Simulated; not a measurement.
# FeBr3Cs, PBEsol +U: a self-consistent calculation at fixed positions

Program: an electronic-structure code (development build), plane waves with its own PAW datasets. The cell is a known structure type with other elements put in, at an estimated volume. It was generated, and needn't be a real material.

## Input

Lengths are in Å, energies in eV and positions fractional. Keys for the starting density, mixing and convergence are left out.

```yaml
crystal:
  lattice:
    - [5.29006551, 0.0, 0.0]
    - [0.0, 5.29006551, 0.0]
    - [0.0, 0.0, 5.29006551]
  symmetry: { detect: false, time_reversal: true }
  atoms:
    - { symbol: Fe, position: [0.0, 0.0, 0.0], spin: 4.0 }
    - { symbol: Br, position: [0.5, 0.0, 0.0] }
    - { symbol: Br, position: [0.0, 0.5, 0.0] }
    - { symbol: Br, position: [0.0, 0.0, 0.5] }
    - { symbol: Cs, position: [0.5, 0.5, 0.5] }
kpoints:
  mp_grid: { grid: [4, 4, 4], shift: [0.5, 0.5, 0.5] }
magnetization:
  spin_polarized: true
scf:
  occupations: { method: fermi_dirac }
hamiltonian:
  pseudopotentials: { kind: paw }
  xc: pbesol
  hubbard:
    projectors: all-electron-ortho-atomic
    sites: [{ species: Fe, l: d, u_eff: 6.73 }]
basis:
  ecutwfc: 420
```

## Result

- Free energy: -18247.3992 eV per cell, -3649.4798 eV per atom (its zero depends on the PAW datasets)
- Energy extrapolated to zero smearing: -18247.3992 eV per cell
- Valence electrons: 46
- k-points at the start of the run: 32
- Spin: collinear
- Total spin moment of the cell: about 4.0 μB

Electrons near each atom are the smooth valence density's integral over a sphere (radii in Å: Fe 1.40, Br 1.40, Cs 1.40). The spheres may overlap, only waves up to 11 Å⁻¹ are summed, and the values aren't ionic charges. The spin moments are the program's own, from other spheres that don't overlap.

| Atom | Electrons | Spin moment, μB |
|---|---|---|
| Fe 1 | 14.86 | 3.72 |
| Br 2 | 6.13 | 0.03 |
| Br 3 | 6.13 | 0.03 |
| Br 4 | 6.13 | 0.02 |
| Cs 5 | 6.67 | 0.00 |

Eigenvalues of the Hubbard occupation matrices (spin up; spin down):

- Fe 1 3d: 1.00 1.00 1.00 1.00 1.00; 0.02 0.03 0.08 0.09 0.99

Long-wave Fourier components of the smooth valence density, as the integral over the cell of the density times exp(-iG·r), in electrons:

| h k l | d, Å | Re | Im |
|---|---|---|---|
| 0 0 1 | 5.290 | 13.1 | 0.00 |
| 0 1 0 | 5.290 | 13.1 | 0.00 |
| 1 0 0 | 5.290 | 13.1 | 0.00 |
| 0 1 1 | 3.741 | 12.7 | 0.00 |
| 0 1 -1 | 3.741 | 12.7 | 0.00 |
| 1 0 1 | 3.741 | 12.7 | 0.00 |
| 1 0 -1 | 3.741 | 12.7 | 0.00 |
| 1 1 0 | 3.741 | 12.7 | 0.00 |
| 1 -1 0 | 3.741 | 12.6 | 0.00 |
| 1 1 1 | 3.054 | -0.62 | 0.00 |
| 1 1 -1 | 3.054 | -0.62 | 0.00 |
| 1 -1 1 | 3.054 | -0.71 | 0.00 |
| 1 -1 -1 | 3.054 | -0.71 | 0.00 |
| 0 0 2 | 2.645 | 19.1 | 0.00 |

This state isn't known to be the ground state.
